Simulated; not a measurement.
# Cs4Cr2Br2O4, r2SCAN: a self-consistent calculation at fixed positions

Program: an electronic-structure code (development build), plane waves with its own PAW datasets. The cell is a known structure type with other elements put in, at an estimated volume. It was generated, and needn't be a real material.

## Input

Lengths are in Å, energies in eV and positions fractional. Keys for the starting density, mixing and convergence are left out.

```yaml
crystal:
  lattice:
    - [4.49618569, 0.0, 0.0]
    - [-4.49618569, 7.78763374, 0.0]
    - [-2.24809284, 1.29793896, 10.29854499]
  atoms:
    - { symbol: Cs, position: [0.7475, 0.12625, 0.2425] }
    - { symbol: Cs, position: [0.7475, 0.62625, 0.2425] }
    - { symbol: Cs, position: [0.2525, 0.37375, 0.7575] }
    - { symbol: Cs, position: [0.2525, 0.87375, 0.7575] }
    - { symbol: Cr, position: [0.5, 0.25, 0.5] }
    - { symbol: Cr, position: [0.5, 0.75, 0.5] }
    - { symbol: Br, position: [0.0, 0.0, 0.0] }
    - { symbol: Br, position: [0.0, 0.5, 0.0] }
    - { symbol: O, position: [0.439, 0.2805, 0.317] }
    - { symbol: O, position: [0.439, 0.7805, 0.317] }
    - { symbol: O, position: [0.561, 0.2195, 0.683] }
    - { symbol: O, position: [0.561, 0.7195, 0.683] }
kpoints:
  mp_grid: { grid: [5, 3, 2], shift: [0.5, 0.5, 0.5] }
magnetization:
  spin_polarized: true
scf:
  occupations: { method: gaussian, width: 0.0988 }
hamiltonian:
  pseudopotentials: { kind: paw }
  xc: r2scan
basis:
  ecutwfc: 500
```

## Result

- Free energy: -37372.6211 eV per cell, -3114.3851 eV per atom (its zero depends on the PAW datasets)
- Energy extrapolated to zero smearing: -37372.6186 eV per cell
- Valence electrons: 102
- k-points at the start of the run: 15 (the crystal's symmetry wasn't imposed)
- Spin: collinear
- Total spin moment of the cell: about 0.0 μB

Electrons near each atom are the smooth valence density's integral over a sphere (radii in Å: Cs 1.40, Cr 1.40, Br 1.40, O 0.95). The spheres may overlap, only waves up to 11 Å⁻¹ are summed, and the values aren't ionic charges. The spin moments are the program's own, from other spheres that don't overlap.

| Atom | Electrons | Spin moment, μB |
|---|---|---|
| Cs 1 | 6.73 | 0.00 |
| Cs 2 | 6.73 | 0.00 |
| Cs 3 | 6.73 | 0.00 |
| Cs 4 | 6.73 | 0.00 |
| Cr 5 | 13.38 | -2.59 |
| Cr 6 | 13.38 | 2.59 |
| Br 7 | 6.07 | 0.00 |
| Br 8 | 6.07 | 0.00 |
| O 9 | 5.56 | 0.42 |
| O 10 | 5.56 | -0.42 |
| O 11 | 5.56 | 0.42 |
| O 12 | 5.56 | -0.42 |

Long-wave Fourier components of the smooth valence density, as its integral over the cell times exp(-iG·r), in electrons:

| h k l | d, Å | Re | Im |
|---|---|---|---|
| 0 0 1 | 10.299 | -21.2 | 0.00 |
| 0 0 2 | 5.149 | -4.53 | 0.00 |
| 0 2 0 | 3.863 | -32.2 | 0.00 |
| 1 0 0 | 3.863 | -32.2 | 0.00 |
| 1 -2 -1 | 3.863 | -32.2 | 0.00 |
| 0 2 1 | 3.776 | 26.4 | 0.00 |
| 1 -2 0 | 3.776 | 26.4 | 0.00 |
| 1 0 -1 | 3.776 | 26.4 | 0.00 |
| 0 2 -1 | 3.477 | 44.0 | 0.00 |
| 1 0 1 | 3.477 | 44.0 | 0.00 |
| 1 -2 -2 | 3.477 | 44.0 | 0.00 |
| 0 0 3 | 3.433 | 4.19 | 0.00 |
| 0 2 2 | 3.294 | -7.38 | 0.00 |
| 1 -2 1 | 3.294 | -7.40 | 0.00 |

This state isn't known to be the ground state.
